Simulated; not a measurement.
# IrMn3N, HSE06: a self-consistent calculation at fixed positions

Program: an electronic-structure code (development build), plane waves with its own PAW datasets. The cell is strained, with displaced atoms. It was generated, and needn't be a real material.

## Input

Lengths are in Å, energies in eV and positions fractional. Keys for the starting density, mixing and convergence are left out.

```yaml
crystal:
  lattice:
    - [3.946042, 0.052632, -0.056151]
    - [0.052632, 3.93558, -0.002745]
    - [-0.056151, -0.002745, 4.017779]
  atoms:
    - { symbol: Ir, position: [0.998197, 0.995351, 0.992335], spin: 1.0 }
    - { symbol: Mn, position: [0.990375, 0.492752, 0.491286], spin: 4.5 }
    - { symbol: Mn, position: [0.498397, 0.000139, 0.510477], spin: 4.5 }
    - { symbol: Mn, position: [0.500075, 0.506848, 0.0007], spin: 4.5 }
    - { symbol: "N", position: [0.501566, 0.49813, 0.510944] }
kpoints:
  mp_grid: { grid: [5, 5, 5], shift: [0, 0, 0] }
magnetization:
  spin_polarized: true
scf:
  occupations: { method: fermi_dirac, width: 0.0304 }
hamiltonian:
  pseudopotentials: { kind: paw }
  xc: hse06
basis:
  ecutwfc: 420
```

## Result

- Free energy: -24016.4616 eV per cell, -4803.2923 eV per atom (its zero depends on the PAW datasets)
- Energy extrapolated to zero smearing: -24016.4602 eV per cell
- Valence electrons: 67
- k-points at the start of the run: 63
- Spin: collinear
- Total spin moment of the cell: about 4.1 μB

Electrons near each atom are the smooth valence density's integral over a sphere (radii in Å: Ir 1.40, Mn 1.40, N 1.02). The spheres may overlap, only waves up to 11 Å⁻¹ are summed, and the values aren't ionic charges. The spin moments are the program's own, from other spheres that don't overlap.

| Atom | Electrons | Spin moment, μB |
|---|---|---|
| Ir 1 | 16.04 | 0.16 |
| Mn 2 | 14.75 | -3.39 |
| Mn 3 | 14.76 | 3.43 |
| Mn 4 | 14.67 | 3.50 |
| N 5 | 5.20 | -0.05 |

Long-wave Fourier components of the smooth valence density, as its integral over the cell times exp(-iG·r), in electrons:

| h k l | d, Å | Re | Im |
|---|---|---|---|
| 0 0 1 | 4.017 | -3.33 | 0.97 |
| 1 0 0 | 3.944 | -3.41 | 0.79 |
| 0 1 0 | 3.934 | -3.37 | 0.28 |
| 1 0 -1 | 2.855 | 2.69 | 0.51 |
| 1 1 0 | 2.823 | 2.70 | -1.20 |
| 0 1 -1 | 2.812 | 2.65 | -0.27 |
| 0 1 1 | 2.809 | 2.58 | 2.67 |
| 1 0 1 | 2.775 | 2.56 | -1.35 |
| 1 -1 0 | 2.749 | 2.47 | -0.07 |
| 1 1 -1 | 2.333 | 30.5 | 0.51 |
| 1 -1 -1 | 2.289 | 29.9 | 0.12 |
| 1 1 1 | 2.288 | 29.8 | 1.28 |
| 1 -1 1 | 2.249 | 29.4 | 0.89 |
| 0 0 2 | 2.008 | 30.3 | 0.03 |

This state isn't known to be the ground state.
